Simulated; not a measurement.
# Pb2Ti2O6, r2SCAN +U: a self-consistent calculation at fixed positions

Program: an electronic-structure code (development build), plane waves with its own PAW datasets. The cell matches entry 2107527 of the Crystallography Open Database, at 1.020 times its volume per atom.

## Input

Lengths are in Å, energies in eV and positions fractional. Keys for the starting density, mixing and convergence are left out.

```yaml
crystal:
  lattice:
    - [3.97379647, 0.0, 0.0]
    - [0.0, 7.94759293, 0.0]
    - [0.0, 0.0, 4.05322407]
  atoms:
    - { symbol: Pb, position: [0.0, 0.0, 0.0] }
    - { symbol: Pb, position: [0.0, 0.5, 0.0] }
    - { symbol: Ti, position: [0.5, 0.25, 0.523], spin: 1.0 }
    - { symbol: Ti, position: [0.5, 0.75, 0.523], spin: -1.0 }
    - { symbol: O, position: [0.5, 0.25, 0.066] }
    - { symbol: O, position: [0.5, 0.75, 0.066] }
    - { symbol: O, position: [0.5, 0.0, 0.567] }
    - { symbol: O, position: [0.5, 0.5, 0.567] }
    - { symbol: O, position: [0.0, 0.25, 0.567] }
    - { symbol: O, position: [0.0, 0.75, 0.567] }
kpoints:
  mp_grid: { grid: [5, 3, 5], shift: [0.0, 0.0, 0.0] }
magnetization:
  spin_polarized: true
scf:
  occupations: { method: gaussian, width: 0.027 }
hamiltonian:
  pseudopotentials: { kind: paw }
  xc: r2scan
  hubbard:
    projectors: all-electron-ortho-atomic
    sites: [{ species: Ti, l: d, u_eff: 2.76 }]
total_charge: -2
basis:
  ecutwfc: 500
```

## Result

- Free energy: -32241.6946 eV per cell, -3224.1695 eV per atom (its zero depends on the PAW datasets)
- Energy extrapolated to zero smearing: -32241.6944 eV per cell
- Valence electrons: 90
- k-points at the start of the run: 38 (the crystal's symmetry wasn't imposed)
- Spin: collinear
- Total spin moment of the cell: about 0.0 μB

Electrons near each atom are the smooth valence density's integral over a sphere (radii in Å: Pb 1.40, Ti 1.40, O 0.95). The spheres may overlap, only waves up to 11 Å⁻¹ are summed, and the values aren't ionic charges. The spin moments are the program's own, from other spheres that don't overlap.

| Atom | Electrons | Spin moment, μB |
|---|---|---|
| Pb 1 | 11.89 | 0.00 |
| Pb 2 | 11.89 | 0.00 |
| Ti 3 | 12.02 | 0.63 |
| Ti 4 | 12.02 | -0.63 |
| O 5 | 5.80 | -0.02 |
| O 6 | 5.80 | 0.02 |
| O 7 | 5.80 | 0.00 |
| O 8 | 5.80 | 0.00 |
| O 9 | 5.80 | -0.01 |
| O 10 | 5.80 | 0.01 |

Long-wave Fourier components of the smooth valence density, as its integral over the cell times exp(-iG·r), in electrons:

| h k l | d, Å | Re | Im |
|---|---|---|---|
| 0 0 1 | 4.053 | -8.07 | 6.83 |
| 1 0 0 | 3.974 | -9.01 | 0.00 |
| 0 2 0 | 3.974 | -8.97 | 0.00 |
| 1 0 1 | 2.838 | 19.8 | 1.52 |
| 1 0 -1 | 2.838 | 19.8 | -1.52 |
| 0 2 1 | 2.838 | 19.8 | 1.53 |
| 0 2 -1 | 2.838 | 19.8 | -1.53 |
| 1 2 0 | 2.810 | 18.9 | 0.00 |
| 1 -2 0 | 2.810 | 18.9 | 0.00 |
| 1 1 1 | 2.672 | 0.03 | 0.12 |
| 1 1 -1 | 2.672 | 0.03 | -0.12 |
| 1 -1 1 | 2.672 | -0.03 | -0.12 |
| 1 -1 -1 | 2.672 | -0.03 | 0.12 |
| 1 2 1 | 2.309 | 19.6 | -7.41 |

This state isn't known to be the ground state.
